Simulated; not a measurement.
# F2Cl8S2, r2SCAN: a self-consistent calculation at fixed positions

Program: an electronic-structure code (development build), plane waves with its own PAW datasets. The cell is disordered. It was generated, and needn't be a real material.

## Input

Lengths are in Å, energies in eV and positions fractional. Keys for the starting density, mixing and convergence are left out.

```yaml
crystal:
  lattice:
    - [8.124806, -0.299242, 0.133741]
    - [1.304329, 5.874304, 0.469613]
    - [0.149227, 0.949916, 6.8475]
  atoms:
    - { symbol: F, position: [0.907998, 0.009934, 0.111715] }
    - { symbol: F, position: [0.619931, 0.96945, 0.120103] }
    - { symbol: Cl, position: [0.357202, 0.311476, 0.169849] }
    - { symbol: Cl, position: [0.066255, 0.665113, 0.927323] }
    - { symbol: Cl, position: [0.980411, 0.604463, 0.503158] }
    - { symbol: Cl, position: [0.702793, 0.498077, 0.248796] }
    - { symbol: S, position: [0.357192, 0.330271, 0.624257] }
    - { symbol: S, position: [0.69552, 0.34485, 0.839425] }
    - { symbol: Cl, position: [0.068562, 0.070241, 0.556766] }
    - { symbol: Cl, position: [0.694329, 0.019968, 0.531378] }
    - { symbol: Cl, position: [0.272383, 0.809877, 0.254295] }
    - { symbol: Cl, position: [0.407482, 0.785584, 0.748889] }
kpoints:
  mp_grid: { grid: [3, 3, 3], shift: [0.5, 0.0, 0.5] }
magnetization:
  spin_polarized: false
scf:
  occupations: { method: gaussian, width: 0.0224 }
  lower_state_search: "off"
hamiltonian:
  pseudopotentials: { kind: paw }
  xc: r2scan
basis:
  ecutwfc: 500
```

## Result

- Free energy: -12080.8833 eV per cell, -1006.7403 eV per atom (its zero depends on the PAW datasets)
- Energy extrapolated to zero smearing: -12080.8787 eV per cell
- Valence electrons: 82
- k-points at the start of the run: 14
- Spin: not polarised

Electrons near each atom are the smooth valence density's integral over a sphere (radii in Å: F 0.96, Cl 1.28, S 1.32). The spheres may overlap, only waves up to 11 Å⁻¹ are summed, and the values aren't ionic charges.

| Atom | Electrons |
|---|---|
| F 1 | 6.43 |
| F 2 | 6.42 |
| Cl 3 | 5.82 |
| Cl 4 | 5.81 |
| Cl 5 | 5.82 |
| Cl 6 | 5.81 |
| S 7 | 4.53 |
| S 8 | 4.46 |
| Cl 9 | 5.84 |
| Cl 10 | 5.82 |
| Cl 11 | 5.81 |
| Cl 12 | 5.85 |

Long-wave Fourier components of the smooth valence density, as its integral over the cell times exp(-iG·r), in electrons:

| h k l | d, Å | Re | Im |
|---|---|---|---|
| 1 0 0 | 7.996 | -0.54 | 2.12 |
| 0 0 1 | 6.752 | -0.19 | -6.72 |
| 0 1 0 | 5.799 | 7.30 | 3.90 |
| 1 0 -1 | 5.176 | -7.60 | 2.02 |
| 1 1 0 | 5.152 | 5.26 | 10.5 |
| 1 0 1 | 5.142 | 0.70 | 4.16 |
| 0 1 1 | 4.952 | 0.99 | -1.63 |
| 1 1 1 | 4.519 | 5.85 | 5.44 |
| 1 -1 0 | 4.340 | -4.17 | -0.48 |
| 0 1 -1 | 3.998 | 1.38 | 6.31 |
| 2 0 0 | 3.998 | -0.84 | -0.60 |
| 1 -1 -1 | 3.956 | -1.50 | 6.02 |
| 1 1 -1 | 3.773 | 1.17 | 3.92 |
| 2 1 0 | 3.606 | 3.40 | 1.80 |

This state isn't known to be the ground state.
